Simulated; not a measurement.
# PuB2, PBEsol: a self-consistent calculation at fixed positions

Program: an electronic-structure code (development build), plane waves with its own PAW datasets. The cell matches entry 2310089 of the Crystallography Open Database, at 1.036 times its volume per atom.

## Input

Lengths are in Å, energies in eV and positions fractional. Keys for the starting density, mixing and convergence are left out.

```yaml
crystal:
  lattice:
    - [1.608732, 2.786405, 0.0]
    - [-1.608732, 2.786405, 0.0]
    - [0.0, 0.0, 3.945947]
  atoms:
    - { symbol: Pu, position: [0.0, 0.0, 0.0] }
    - { symbol: B, position: [0.3333, 0.3334, 0.5] }
    - { symbol: B, position: [0.6666, 0.6667, 0.5] }
kpoints:
  mp_grid: { grid: [6, 6, 5], shift: [0.0, 0.0, 0.0] }
magnetization:
  spin_polarized: false
scf:
  occupations: { method: fermi_dirac, width: 0.0674 }
  lower_state_search: "off"
hamiltonian:
  pseudopotentials: { kind: paw }
  xc: pbesol
basis:
  ecutwfc: 420
```

## Result

- Free energy: -15185.2568 eV per cell, -5061.7523 eV per atom (its zero depends on the PAW datasets)
- Energy extrapolated to zero smearing: -15185.1974 eV per cell
- Valence electrons: 22
- k-points at the start of the run: 39
- Spin: not polarised

Electrons near each atom are the smooth valence density's integral over a sphere (radii in Å: Pu 1.40, B 1.15). The spheres may overlap, only waves up to 11 Å⁻¹ are summed, and the values aren't ionic charges.

| Atom | Electrons |
|---|---|
| Pu 1 | 13.47 |
| B 2 | 3.05 |
| B 3 | 3.05 |

Long-wave Fourier components of the smooth valence density, as the integral over the cell of the density times exp(-iG·r), in electrons:

| h k l | d, Å | Re | Im |
|---|---|---|---|
| 0 0 1 | 3.946 | 6.14 | 0.00 |
| 0 1 0 | 2.786 | 5.32 | 0.00 |
| 1 0 0 | 2.786 | 5.32 | 0.00 |
| 1 1 0 | 2.786 | 5.32 | 0.00 |
| 0 1 1 | 2.276 | 5.29 | 0.00 |
| 0 1 -1 | 2.276 | 5.29 | 0.00 |
| 1 0 1 | 2.276 | 5.29 | 0.00 |
| 1 0 -1 | 2.276 | 5.29 | 0.00 |
| 1 1 1 | 2.276 | 5.29 | 0.00 |
| 1 1 -1 | 2.276 | 5.29 | 0.00 |
| 0 0 2 | 1.973 | 4.15 | 0.00 |
| 0 1 2 | 1.610 | 1.45 | 0.00 |
| 0 1 -2 | 1.610 | 1.45 | 0.00 |
| 1 0 2 | 1.610 | 1.45 | 0.00 |

This state isn't known to be the ground state.
